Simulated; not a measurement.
# Ge4Ca8, r2SCAN: a self-consistent calculation at fixed positions

Program: an electronic-structure code (development build), plane waves with its own PAW datasets. The cell is a known structure type with other elements put in, then strained and with its atoms displaced. It was generated, and needn't be a real material.

## Input

Lengths are in Å, energies in eV and positions fractional. Keys for the starting density, mixing and convergence are left out.

```yaml
crystal:
  lattice:
    - [7.916037, 0.009984, 0.11614]
    - [0.006089, 4.797869, -0.05066]
    - [0.132941, -0.095091, 9.102126]
  atoms:
    - { symbol: Ge, position: [0.249287, 0.149542, 0.437397] }
    - { symbol: Ge, position: [0.229753, 0.781192, 0.881155] }
    - { symbol: Ge, position: [0.779961, 0.260345, 0.068542] }
    - { symbol: Ge, position: [0.731955, 0.79603, 0.592218] }
    - { symbol: Ca, position: [0.996971, 0.306173, 0.63122] }
    - { symbol: Ca, position: [0.500502, 0.772253, 0.187729] }
    - { symbol: Ca, position: [0.590002, 0.262058, 0.768473] }
    - { symbol: Ca, position: [0.967102, 0.784948, 0.320626] }
    - { symbol: Ca, position: [0.083844, 0.287845, 0.057167] }
    - { symbol: Ca, position: [0.331699, 0.763154, 0.54793] }
    - { symbol: Ca, position: [0.665607, 0.311519, 0.407475] }
    - { symbol: Ca, position: [0.834695, 0.775117, 0.907843] }
kpoints:
  mp_grid: { grid: [3, 4, 2], shift: [0.0, 0.0, 0.0] }
magnetization:
  spin_polarized: false
scf:
  occupations: { method: gaussian, width: 0.2594 }
  lower_state_search: "off"
hamiltonian:
  pseudopotentials: { kind: paw }
  xc: r2scan
basis:
  ecutwfc: 500
```

## Result

- Free energy: -31788.3428 eV per cell, -2649.0286 eV per atom (its zero depends on the PAW datasets)
- Energy extrapolated to zero smearing: -31788.2956 eV per cell
- Valence electrons: 136
- k-points at the start of the run: 14
- Spin: not polarised

Electrons near each atom are the smooth valence density's integral over a sphere (radii in Å: Ge 1.40, Ca 1.40). The spheres may overlap, only waves up to 11 Å⁻¹ are summed, and the values aren't ionic charges.

| Atom | Electrons |
|---|---|
| Ge 1 | 13.15 |
| Ge 2 | 12.75 |
| Ge 3 | 13.13 |
| Ge 4 | 13.05 |
| Ca 5 | 8.47 |
| Ca 6 | 8.29 |
| Ca 7 | 8.39 |
| Ca 8 | 8.41 |
| Ca 9 | 8.59 |
| Ca 10 | 8.74 |
| Ca 11 | 8.48 |
| Ca 12 | 8.53 |

Long-wave Fourier components of the smooth valence density, as the integral over the cell of the density times exp(-iG·r), in electrons:

| h k l | d, Å | Re | Im |
|---|---|---|---|
| 0 0 1 | 9.098 | -7.30 | 4.35 |
| 1 0 0 | 7.913 | 7.33 | 9.57 |
| 1 0 1 | 6.059 | 8.90 | 5.63 |
| 1 0 -1 | 5.886 | 9.24 | 6.33 |
| 0 1 0 | 4.797 | 8.93 | 2.46 |
| 0 0 2 | 4.549 | 22.0 | -0.30 |
| 0 1 -1 | 4.281 | 3.85 | -0.60 |
| 0 1 1 | 4.207 | -15.4 | -2.14 |
| 1 1 0 | 4.108 | 5.38 | -12.9 |
| 1 -1 0 | 4.097 | -8.34 | -2.08 |
| 1 0 2 | 3.995 | 28.2 | -3.43 |
| 2 0 0 | 3.957 | -27.8 | -4.51 |
| 1 0 -2 | 3.895 | -11.4 | -5.14 |
| 1 -1 1 | 3.783 | -18.9 | 3.26 |

This state isn't known to be the ground state.
